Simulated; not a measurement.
# O7Re4Te, r2SCAN with spin-orbit coupling: a self-consistent calculation at fixed positions

Program: an electronic-structure code (development build), plane waves with its own PAW datasets. The cell is a known structure type with other elements put in, at an estimated volume. It was generated, and needn't be a real material.

## Input

Lengths are in Å, energies in eV and positions fractional. Keys for the starting density, mixing and convergence are left out.

```yaml
crystal:
  lattice:
    - [0.0, 4.063775, 4.063775]
    - [4.063775, 0.0, 4.063775]
    - [4.063775, 4.063775, 0.0]
  atoms:
    - { symbol: O, position: [0.75, 0.75, 0.75] }
    - { symbol: O, position: [0.7468, 0.2532, 0.2532] }
    - { symbol: O, position: [0.7468, 0.2532, 0.7468] }
    - { symbol: O, position: [0.2532, 0.7468, 0.7468] }
    - { symbol: O, position: [0.2532, 0.7468, 0.2532] }
    - { symbol: O, position: [0.7468, 0.7468, 0.2532] }
    - { symbol: O, position: [0.2532, 0.2532, 0.7468] }
    - { symbol: Re, position: [0.627, 0.627, 0.627] }
    - { symbol: Re, position: [0.119, 0.627, 0.627] }
    - { symbol: Re, position: [0.627, 0.627, 0.119] }
    - { symbol: Re, position: [0.627, 0.119, 0.627] }
    - { symbol: Te, position: [0.0, 0.0, 0.0] }
kpoints:
  mp_grid: { grid: [4, 4, 4], shift: [0.0, 0.0, 0.0] }
magnetization:
  noncollinear: true
  spin_orbit: true
scf:
  occupations: { method: cold, width: 0.0631 }
hamiltonian:
  pseudopotentials: { kind: paw_fr }
  xc: r2scan
basis:
  ecutwfc: 500
```

## Result

- Free energy: -54355.6936 eV per cell, -4529.6411 eV per atom (its zero depends on the PAW datasets)
- Energy extrapolated to zero smearing: -54355.6945 eV per cell
- Valence electrons: 118
- k-points at the start of the run: 8
- Spin: spinor wavefunctions, with every site's spin moment under 0.01 μB

Electrons near each atom are the smooth valence density's integral over a sphere (radii in Å: O 0.95, Re 1.40, Te 1.40). The spheres may overlap, only waves up to 11 Å⁻¹ are summed, and the values aren't ionic charges.

| Atom | Electrons |
|---|---|
| O 1 | 6.80 |
| O 2 | 6.17 |
| O 3 | 6.17 |
| O 4 | 6.17 |
| O 5 | 6.17 |
| O 6 | 6.17 |
| O 7 | 6.17 |
| Re 8 | 16.24 |
| Re 9 | 16.24 |
| Re 10 | 16.24 |
| Re 11 | 16.24 |
| Te 12 | 14.73 |

Long-wave Fourier components of the smooth valence density, as its integral over the cell times exp(-iG·r), in electrons:

| h k l | d, Å | Re | Im |
|---|---|---|---|
| 0 0 1 | 4.692 | -3.93 | 22.2 |
| 0 1 0 | 4.692 | -3.93 | 22.2 |
| 1 0 0 | 4.692 | -3.93 | 22.2 |
| 1 1 1 | 4.692 | -3.93 | -22.2 |
| 0 1 1 | 4.064 | 15.5 | 0.00 |
| 1 0 1 | 4.064 | 15.5 | 0.00 |
| 1 1 0 | 4.064 | 15.5 | 0.00 |
| 0 1 -1 | 2.873 | 4.86 | 0.00 |
| 1 0 -1 | 2.873 | 4.86 | 0.00 |
| 1 1 2 | 2.873 | 4.86 | 0.00 |
| 1 2 1 | 2.873 | 4.86 | 0.00 |
| 1 -1 0 | 2.873 | 4.86 | 0.00 |
| 2 1 1 | 2.873 | 4.86 | 0.00 |
| 0 1 2 | 2.450 | 17.0 | 5.25 |

This state isn't known to be the ground state.
